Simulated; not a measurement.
# As2Ir2Ba, a composed functional: a self-consistent calculation at fixed positions

Program: an electronic-structure code (development build), plane waves with its own PAW datasets. The cell is a known structure type with other elements put in, at an estimated volume. It was generated, and needn't be a real material.

## Input

Lengths are in Å, energies in eV and positions fractional. Keys for the starting density, mixing and convergence are left out.

```yaml
crystal:
  lattice:
    - [0.0, 3.992894, 0.0]
    - [3.992894, 0.0, 0.0]
    - [1.996447, 1.996447, -6.360702]
  atoms:
    - { symbol: As, position: [0.3523, 0.3523, 0.2954] }
    - { symbol: As, position: [0.6477, 0.6477, 0.7046] }
    - { symbol: Ir, position: [0.75, 0.25, 0.5] }
    - { symbol: Ir, position: [0.25, 0.75, 0.5] }
    - { symbol: Ba, position: [0.0, 0.0, 0.0] }
kpoints:
  mp_grid: { grid: [3, 3, 2], shift: [0, 0, 0] }
magnetization:
  spin_polarized: false
scf:
  occupations: { method: fermi_dirac }
hamiltonian:
  pseudopotentials: { kind: paw }
  xc: { exchange: pbesol, correlation: pbesol, exx: { coeff: 0.108 } }
basis:
  ecutwfc: 420
```

## Result

The hybrid ran on the mesh above. Its free energy and density were then corrected to a 5×5×3 mesh, by adding the change that a PBEsol run showed between the two meshes.

- Free energy: -39145.5858 eV per cell, -7829.1172 eV per atom (its zero depends on the PAW datasets)
- Valence electrons: 74
- k-points at the start of the run: 8
- Spin: not polarised

Electrons near each atom are the smooth valence density's integral over a sphere (radii in Å: As 1.40, Ir 1.40, Ba 1.40). The spheres may overlap, only waves up to 11 Å⁻¹ are summed, and the values aren't ionic charges.

| Atom | Electrons |
|---|---|
| As 1 | 14.74 |
| As 2 | 14.74 |
| Ir 3 | 16.39 |
| Ir 4 | 16.39 |
| Ba 5 | 7.39 |

Long-wave Fourier components of the smooth valence density, as its integral over the cell times exp(-iG·r), in electrons:

| h k l | d, Å | Re | Im |
|---|---|---|---|
| 0 0 1 | 6.361 | -30.0 | 0.00 |
| 0 1 0 | 3.810 | -8.90 | 0.00 |
| 0 1 1 | 3.810 | -8.90 | 0.00 |
| 1 0 0 | 3.810 | -8.90 | 0.00 |
| 1 0 1 | 3.810 | -8.90 | 0.00 |
| 0 0 2 | 3.180 | 7.03 | 0.00 |
| 0 1 2 | 2.907 | 21.5 | 0.00 |
| 0 1 -1 | 2.907 | 21.5 | 0.00 |
| 1 0 2 | 2.907 | 21.5 | 0.00 |
| 1 0 -1 | 2.907 | 21.5 | 0.00 |
| 1 1 1 | 2.823 | 3.56 | 0.00 |
| 1 -1 0 | 2.823 | 3.59 | 0.00 |
| 1 1 0 | 2.581 | 14.3 | 0.00 |
| 1 1 2 | 2.581 | 14.3 | 0.00 |

This state isn't known to be the ground state.
